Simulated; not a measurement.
# Nb6Ir2, PBE0: a self-consistent calculation at fixed positions

Program: an electronic-structure code (development build), plane waves with its own PAW datasets. The cell is a known structure type with other elements put in, at an estimated volume. It was generated, and needn't be a real material.

## Input

Lengths are in Å, energies in eV and positions fractional. Keys for the starting density, mixing and convergence are left out.

```yaml
crystal:
  lattice:
    - [5.127198, 0.0, 0.0]
    - [0.0, 5.127198, 0.0]
    - [0.0, 0.0, 5.127198]
  atoms:
    - { symbol: Nb, position: [0.25, 0.0, 0.5] }
    - { symbol: Nb, position: [0.5, 0.75, 0.0] }
    - { symbol: Nb, position: [0.75, 0.0, 0.5] }
    - { symbol: Nb, position: [0.5, 0.25, 0.0] }
    - { symbol: Nb, position: [0.0, 0.5, 0.75] }
    - { symbol: Nb, position: [0.0, 0.5, 0.25] }
    - { symbol: Ir, position: [0.0, 0.0, 0.0] }
    - { symbol: Ir, position: [0.5, 0.5, 0.5] }
kpoints:
  mp_grid: { grid: [2, 2, 2], shift: [0, 0, 0] }
magnetization:
  spin_polarized: false
scf:
  occupations: { method: cold, width: 0.0276 }
hamiltonian:
  pseudopotentials: { kind: paw }
  xc: pbe0
basis:
  ecutwfc: 420
```

## Result

The hybrid ran on the mesh above. Its free energy and density were then corrected to a 4×4×4 mesh, by adding the change that a PBE run showed between the two meshes.

- Free energy: -51196.4384 eV per cell, -6399.5548 eV per atom (its zero depends on the PAW datasets)
- Valence electrons: 112
- k-points at the start of the run: 4
- Spin: not polarised

Electrons near each atom are the smooth valence density's integral over a sphere (radii in Å: Nb 1.40, Ir 1.40). The spheres may overlap, only waves up to 11 Å⁻¹ are summed, and the values aren't ionic charges.

| Atom | Electrons |
|---|---|
| Nb 1 | 11.51 |
| Nb 2 | 11.51 |
| Nb 3 | 11.51 |
| Nb 4 | 11.51 |
| Nb 5 | 11.51 |
| Nb 6 | 11.51 |
| Ir 7 | 16.13 |
| Ir 8 | 16.13 |

Long-wave Fourier components of the smooth valence density, as its integral over the cell times exp(-iG·r), in electrons:

| h k l | d, Å | Re | Im |
|---|---|---|---|
| 0 1 1 | 3.626 | 7.04 | 0.00 |
| 0 1 -1 | 3.626 | 7.04 | 0.00 |
| 1 0 1 | 3.626 | 7.04 | 0.00 |
| 1 0 -1 | 3.626 | 7.04 | 0.00 |
| 1 1 0 | 3.626 | 7.04 | 0.00 |
| 1 -1 0 | 3.626 | 7.04 | 0.00 |
| 0 0 2 | 2.564 | 27.9 | 0.00 |
| 0 2 0 | 2.564 | 27.9 | 0.00 |
| 2 0 0 | 2.564 | 27.9 | 0.00 |
| 0 1 2 | 2.293 | 18.6 | 0.00 |
| 0 1 -2 | 2.293 | 18.6 | 0.00 |
| 0 2 1 | 2.293 | -18.6 | 0.00 |
| 0 2 -1 | 2.293 | -18.6 | 0.00 |
| 1 0 2 | 2.293 | -18.6 | 0.00 |

This state isn't known to be the ground state.
